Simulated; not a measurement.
# Sn2Mn2Co4, PBE: a self-consistent calculation at fixed positions

Program: an electronic-structure code (development build), plane waves with its own PAW datasets. The cell is strained, with displaced atoms. It was generated, and needn't be a real material.

## Input

Lengths are in Å, energies in eV and positions fractional. Keys for the starting density, mixing and convergence are left out.

```yaml
crystal:
  lattice:
    - [-3.154408, 6.125927, 3.039957]
    - [3.040582, -0.031032, 2.988196]
    - [3.0632, 3.044186, -0.053651]
  atoms:
    - { symbol: Sn, position: [0.244572, 0.708971, 0.528576] }
    - { symbol: Sn, position: [0.7369, 0.278968, 0.486365] }
    - { symbol: Mn, position: [0.997342, 0.963249, 0.007001] }
    - { symbol: Mn, position: [0.498557, 0.549158, 0.974783] }
    - { symbol: Co, position: [0.114029, 0.364881, 0.250276] }
    - { symbol: Co, position: [0.621567, 0.90783, 0.206571] }
    - { symbol: Co, position: [0.390976, 0.134771, 0.692817] }
    - { symbol: Co, position: [0.855103, 0.642629, 0.759907] }
kpoints:
  mp_grid: { grid: [3, 5, 5], shift: [0.0, 0.5, 0.5] }
magnetization:
  spin_polarized: false
scf:
  occupations: { method: fermi_dirac, width: 0.0157 }
  lower_state_search: "off"
hamiltonian:
  pseudopotentials: { kind: paw }
  xc: pbe
basis:
  ecutwfc: 420
```

## Result

- Free energy: -40347.1404 eV per cell, -5043.3925 eV per atom (its zero depends on the PAW datasets)
- Energy extrapolated to zero smearing: -40347.1274 eV per cell
- Valence electrons: 126
- k-points at the start of the run: 38
- Spin: not polarised

Electrons near each atom are the smooth valence density's integral over a sphere (radii in Å: Sn 1.40, Mn 1.40, Co 1.39). The spheres may overlap, only waves up to 11 Å⁻¹ are summed, and the values aren't ionic charges.

| Atom | Electrons |
|---|---|
| Sn 1 | 12.46 |
| Sn 2 | 12.60 |
| Mn 3 | 14.39 |
| Mn 4 | 14.51 |
| Co 5 | 16.67 |
| Co 6 | 16.72 |
| Co 7 | 16.78 |
| Co 8 | 16.69 |

Long-wave Fourier components of the smooth valence density, as the integral over the cell of the density times exp(-iG·r), in electrons:

| h k l | d, Å | Re | Im |
|---|---|---|---|
| 1 0 0 | 7.123 | -2.68 | 3.15 |
| 1 0 1 | 3.697 | 2.16 | 1.75 |
| 0 1 1 | 3.665 | -3.20 | 8.23 |
| 0 1 0 | 3.647 | -0.94 | 3.65 |
| 2 0 0 | 3.562 | 6.20 | -2.13 |
| 0 0 1 | 3.557 | 3.99 | 1.77 |
| 1 -1 0 | 3.522 | 3.48 | 0.81 |
| 1 1 1 | 3.474 | 3.06 | -0.09 |
| 1 -1 -1 | 3.079 | -12.2 | 2.72 |
| 2 0 1 | 3.061 | -12.7 | -7.26 |
| 1 1 0 | 3.027 | -14.1 | 3.57 |
| 1 0 -1 | 2.836 | 2.13 | 9.69 |
| 2 -1 0 | 2.823 | 9.93 | -1.36 |
| 2 1 1 | 2.767 | -1.76 | 3.85 |

This state isn't known to be the ground state. Spin polarisation was switched off, and a magnetic state may lie much lower.
